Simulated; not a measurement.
# NiMnSb, HSE06: a self-consistent calculation at fixed positions

Program: an electronic-structure code (development build), plane waves with its own PAW datasets. The cell is a crystal's, with a point defect. It was generated, and needn't be a real material.

## Input

Lengths are in Å, energies in eV and positions fractional. Keys for the starting density, mixing and convergence are left out.

```yaml
crystal:
  lattice:
    - [-0.003632, 2.950824, 2.993764]
    - [2.969169, 0.013189, 2.976943]
    - [2.959345, 2.92418, 0.023013]
  atoms:
    - { symbol: Ni, position: [0.247397, 0.24607, 0.303813], spin: 2.0 }
    - { symbol: Mn, position: [0.988169, 0.970989, 0.039404], spin: 4.5 }
    - { symbol: Sb, position: [0.47492, 0.518504, 0.494747], spin: 0.0 }
kpoints:
  mp_grid: { grid: [3, 3, 3], shift: [0, 0, 0] }
magnetization:
  spin_polarized: true
scf:
  occupations: { method: methfessel_paxton, width: 0.029 }
  lower_state_search: full
hamiltonian:
  pseudopotentials: { kind: paw }
  xc: hse06
basis:
  ecutwfc: 420
```

## Result

The hybrid ran on the mesh above. Its free energy and density were then corrected to a 5×5×5 mesh, by adding the change that a PBE run showed between the two meshes.

- Free energy: -16225.6207 eV per cell, -5408.5402 eV per atom (its zero depends on the PAW datasets)
- Valence electrons: 48
- Spin: collinear
- Total spin moment of the cell: about 4.5 μB

Electrons near each atom are the smooth valence density's integral over a sphere (radii in Å: Ni 1.38, Mn 1.40, Sb 1.40). The spheres may overlap, only waves up to 11 Å⁻¹ are summed, and the values aren't ionic charges. The spin moments are the program's own, from other spheres that don't overlap.

| Atom | Electrons | Spin moment, μB |
|---|---|---|
| Ni 1 | 18.15 | 0.30 |
| Mn 2 | 14.19 | 4.14 |
| Sb 3 | 13.32 | -0.03 |

Long-wave Fourier components of the smooth valence density, as its integral over the cell times exp(-iG·r), in electrons:

| h k l | d, Å | Re | Im |
|---|---|---|---|
| 1 0 0 | 3.432 | 1.59 | -15.3 |
| 1 1 1 | 3.427 | 5.60 | 13.3 |
| 0 1 0 | 3.406 | 1.52 | -11.3 |
| 0 0 1 | 3.391 | -3.86 | -16.7 |
| 1 1 0 | 2.974 | 5.07 | 2.43 |
| 0 1 1 | 2.966 | 6.01 | 2.82 |
| 1 0 1 | 2.931 | 5.70 | 4.18 |
| 1 2 1 | 2.102 | 24.5 | -1.69 |
| 2 1 1 | 2.102 | 24.4 | -0.96 |
| 1 0 -1 | 2.098 | 23.9 | 7.06 |
| 1 -1 0 | 2.090 | 24.6 | 0.72 |
| 1 1 2 | 2.080 | 22.4 | -7.63 |
| 0 1 -1 | 2.073 | 23.2 | 6.18 |
| 2 2 1 | 1.797 | -0.96 | -8.00 |

This state isn't known to be the ground state.
